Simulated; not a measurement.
# Sn12Ni4, BLYP: a self-consistent calculation at fixed positions

Program: an electronic-structure code (development build), plane waves with its own PAW datasets. The cell is a known structure type with other elements put in, then strained and with its atoms displaced. It was generated, and needn't be a real material.

## Input

Lengths are in Å, energies in eV and positions fractional. Keys for the starting density, mixing and convergence are left out.

```yaml
crystal:
  lattice:
    - [0.000353, 6.195027, -0.004556]
    - [8.235151, -3.097045, 0.003547]
    - [-0.00096, 0.004577, -6.225224]
  atoms:
    - { symbol: Sn, position: [0.486746, 0.341996, 0.824424] }
    - { symbol: Sn, position: [0.024086, 0.676766, 0.346092] }
    - { symbol: Sn, position: [0.842588, 0.32076, 0.121255] }
    - { symbol: Sn, position: [0.673373, 0.676228, 0.715669] }
    - { symbol: Sn, position: [0.527654, 0.678814, 0.205505] }
    - { symbol: Sn, position: [0.022728, 0.360593, 0.704972] }
    - { symbol: Sn, position: [0.131526, 0.671285, 0.79908] }
    - { symbol: Sn, position: [0.324773, 0.348115, 0.300688] }
    - { symbol: Ni, position: [0.101494, 0.189318, 0.025478] }
    - { symbol: Ni, position: [0.465827, 0.853469, 0.523444] }
    - { symbol: Ni, position: [0.910969, 0.837332, 0.006238] }
    - { symbol: Ni, position: [0.60561, 0.190476, 0.515647] }
    - { symbol: Sn, position: [0.145738, 0.022128, 0.687237] }
    - { symbol: Sn, position: [0.340214, 0.984199, 0.17236] }
    - { symbol: Sn, position: [0.806031, 0.994682, 0.325381] }
    - { symbol: Sn, position: [0.671767, 0.999169, 0.857457] }
kpoints:
  mp_grid: { grid: [3, 3, 3], shift: [0.0, 0.0, 0.5] }
magnetization:
  spin_polarized: false
scf:
  occupations: { method: fermi_dirac }
  lower_state_search: "off"
hamiltonian:
  pseudopotentials: { kind: paw }
  xc: blyp
basis:
  ecutwfc: 420
```

## Result

- Free energy: -95874.2404 eV per cell, -5992.1400 eV per atom (its zero depends on the PAW datasets)
- Energy extrapolated to zero smearing: -95874.1373 eV per cell
- Valence electrons: 240
- k-points at the start of the run: 14
- Spin: not polarised

Electrons near each atom are the smooth valence density's integral over a sphere (radii in Å: Sn 1.40, Ni 1.38). The spheres may overlap, only waves up to 11 Å⁻¹ are summed, and the values aren't ionic charges.

| Atom | Electrons |
|---|---|
| Sn 1 | 12.45 |
| Sn 2 | 12.32 |
| Sn 3 | 12.45 |
| Sn 4 | 12.47 |
| Sn 5 | 12.45 |
| Sn 6 | 12.46 |
| Sn 7 | 12.45 |
| Sn 8 | 12.39 |
| Ni 9 | 18.12 |
| Ni 10 | 17.94 |
| Ni 11 | 17.99 |
| Ni 12 | 17.59 |
| Sn 13 | 12.38 |
| Sn 14 | 12.40 |
| Sn 15 | 12.54 |
| Sn 16 | 12.50 |

Long-wave Fourier components of the smooth valence density, as its integral over the cell times exp(-iG·r), in electrons:

| h k l | d, Å | Re | Im |
|---|---|---|---|
| 0 1 0 | 8.235 | 32.1 | -0.48 |
| 0 0 1 | 6.225 | 7.60 | 4.24 |
| 1 0 0 | 5.799 | 1.07 | 6.51 |
| 1 -1 0 | 5.798 | 3.59 | 8.73 |
| 0 1 -1 | 4.967 | 0.20 | -1.94 |
| 0 1 1 | 4.965 | 0.55 | -10.2 |
| 1 -1 1 | 4.246 | 40.7 | -2.98 |
| 1 0 1 | 4.246 | 33.5 | 1.75 |
| 1 0 -1 | 4.240 | 37.7 | -2.86 |
| 1 -1 -1 | 4.240 | 29.1 | 3.05 |
| 0 2 0 | 4.118 | -33.5 | 11.6 |
| 1 1 0 | 4.109 | -12.6 | 5.65 |
| 1 -2 0 | 4.109 | -3.16 | 3.27 |
| 0 2 -1 | 3.435 | -4.15 | 4.24 |

This state isn't known to be the ground state.
